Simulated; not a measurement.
# Fe2Sb2Se2, a composed functional: a self-consistent calculation at fixed positions

Program: an electronic-structure code (development build), plane waves with its own PAW datasets. The cell is a known structure type with other elements put in, at an estimated volume. It was generated, and needn't be a real material.

## Input

Lengths are in Å, energies in eV and positions fractional. Keys for the starting density, mixing and convergence are left out.

```yaml
crystal:
  lattice:
    - [5.009132, 0.0, 0.0]
    - [0.0, 6.015481, 0.0]
    - [0.0, 0.0, 3.708793]
  atoms:
    - { symbol: Fe, position: [0.2806, 0.0, 0.0], spin: 4.0 }
    - { symbol: Fe, position: [0.7194, 0.5, 0.5], spin: -4.0 }
    - { symbol: Sb, position: [0.0412, 0.374, 0.0] }
    - { symbol: Sb, position: [0.9588, 0.874, 0.5] }
    - { symbol: Se, position: [0.454, 0.6337, 0.0] }
    - { symbol: Se, position: [0.546, 0.1337, 0.5] }
kpoints:
  mp_grid: { grid: [2, 2, 3], shift: [0, 0, 0] }
magnetization:
  spin_polarized: true
scf:
  occupations: { method: fermi_dirac }
hamiltonian:
  pseudopotentials: { kind: paw }
  xc: { exchange: pbesol, correlation: pbesol, exx: { coeff: 0.083 } }
basis:
  ecutwfc: 420
```

## Result

The hybrid ran on the mesh above. Its free energy and density were then corrected to a 4×3×5 mesh, by adding the change that a PBEsol run showed between the two meshes.

- Free energy: -32594.1352 eV per cell, -5432.3559 eV per atom (its zero depends on the PAW datasets)
- Valence electrons: 94
- k-points at the start of the run: 8
- Spin: collinear
- Total spin moment of the cell: about -0.2 μB

Electrons near each atom are the smooth valence density's integral over a sphere (radii in Å: Fe 1.40, Sb 1.40, Se 1.40). The spheres may overlap, only waves up to 11 Å⁻¹ are summed, and the values aren't ionic charges. The spin moments are the program's own, from other spheres that don't overlap.

| Atom | Electrons | Spin moment, μB |
|---|---|---|
| Fe 1 | 16.04 | 1.20 |
| Fe 2 | 16.02 | -1.40 |
| Sb 3 | 13.20 | 0.01 |
| Sb 4 | 13.20 | -0.01 |
| Se 5 | 15.23 | 0.00 |
| Se 6 | 15.22 | 0.00 |

Long-wave Fourier components of the smooth valence density, as the integral over the cell of the density times exp(-iG·r), in electrons:

| h k l | d, Å | Re | Im |
|---|---|---|---|
| 0 1 0 | 6.016 | 0.02 | 0.00 |
| 1 0 0 | 5.009 | -8.26 | 0.00 |
| 1 1 0 | 3.849 | 1.39 | -16.9 |
| 1 -1 0 | 3.849 | -1.39 | -16.9 |
| 0 0 1 | 3.709 | 0.02 | 0.00 |
| 0 1 1 | 3.157 | -4.25 | 3.54 |
| 0 1 -1 | 3.157 | -4.25 | 3.54 |
| 0 2 0 | 3.008 | 20.3 | -3.87 |
| 1 0 1 | 2.981 | -0.01 | -33.2 |
| 1 0 -1 | 2.981 | -0.01 | -33.2 |
| 1 1 1 | 2.671 | -2.03 | -25.3 |
| 1 1 -1 | 2.671 | -2.03 | -25.3 |
| 1 -1 1 | 2.671 | -2.03 | 25.3 |
| 1 -1 -1 | 2.671 | -2.03 | 25.3 |

This state isn't known to be the ground state. The atoms' spin moments are those before the correction to the finer mesh.
